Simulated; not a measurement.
# AuB, r2SCAN: a self-consistent calculation at fixed positions

Program: an electronic-structure code (development build), plane waves with its own PAW datasets. The cell is a known structure type with other elements put in, at an estimated volume. It was generated, and needn't be a real material.

## Input

Lengths are in Å, energies in eV and positions fractional. Keys for the starting density, mixing and convergence are left out.

```yaml
crystal:
  lattice:
    - [2.916711, 0.0, 0.0]
    - [0.0, 2.916711, 0.0]
    - [0.0, 0.0, 2.916711]
  atoms:
    - { symbol: Au, position: [0.5, 0.5, 0.5] }
    - { symbol: B, position: [0.0, 0.0, 0.0] }
kpoints:
  mp_grid: { grid: [6, 6, 6], shift: [0.0, 0.0, 0.0] }
magnetization:
  spin_polarized: false
scf:
  occupations: { method: fermi_dirac }
  lower_state_search: "off"
hamiltonian:
  pseudopotentials: { kind: paw }
  xc: r2scan
basis:
  ecutwfc: 500
```

## Result

- Free energy: -13317.2161 eV per cell, -6658.6080 eV per atom (its zero depends on the PAW datasets)
- Energy extrapolated to zero smearing: -13317.2044 eV per cell
- Valence electrons: 22
- k-points at the start of the run: 20
- Spin: not polarised

Electrons near each atom are the smooth valence density's integral over a sphere (radii in Å: Au 1.40, B 1.15). The spheres may overlap, only waves up to 11 Å⁻¹ are summed, and the values aren't ionic charges.

| Atom | Electrons |
|---|---|
| Au 1 | 18.01 |
| B 2 | 2.40 |

Long-wave Fourier components of the smooth valence density, as its integral over the cell times exp(-iG·r), in electrons:

| h k l | d, Å | Re | Im |
|---|---|---|---|
| 0 0 1 | 2.917 | -10.2 | 0.00 |
| 0 1 0 | 2.917 | -10.2 | 0.00 |
| 1 0 0 | 2.917 | -10.2 | 0.00 |
| 0 1 1 | 2.062 | 7.85 | 0.00 |
| 0 1 -1 | 2.062 | 7.85 | 0.00 |
| 1 0 1 | 2.062 | 7.85 | 0.00 |
| 1 0 -1 | 2.062 | 7.85 | 0.00 |
| 1 1 0 | 2.062 | 7.85 | 0.00 |
| 1 -1 0 | 2.062 | 7.85 | 0.00 |
| 1 1 1 | 1.684 | -4.93 | 0.00 |
| 1 1 -1 | 1.684 | -4.93 | 0.00 |
| 1 -1 1 | 1.684 | -4.93 | 0.00 |
| 1 -1 -1 | 1.684 | -4.93 | 0.00 |
| 0 0 2 | 1.458 | 3.49 | 0.00 |

This state isn't known to be the ground state.
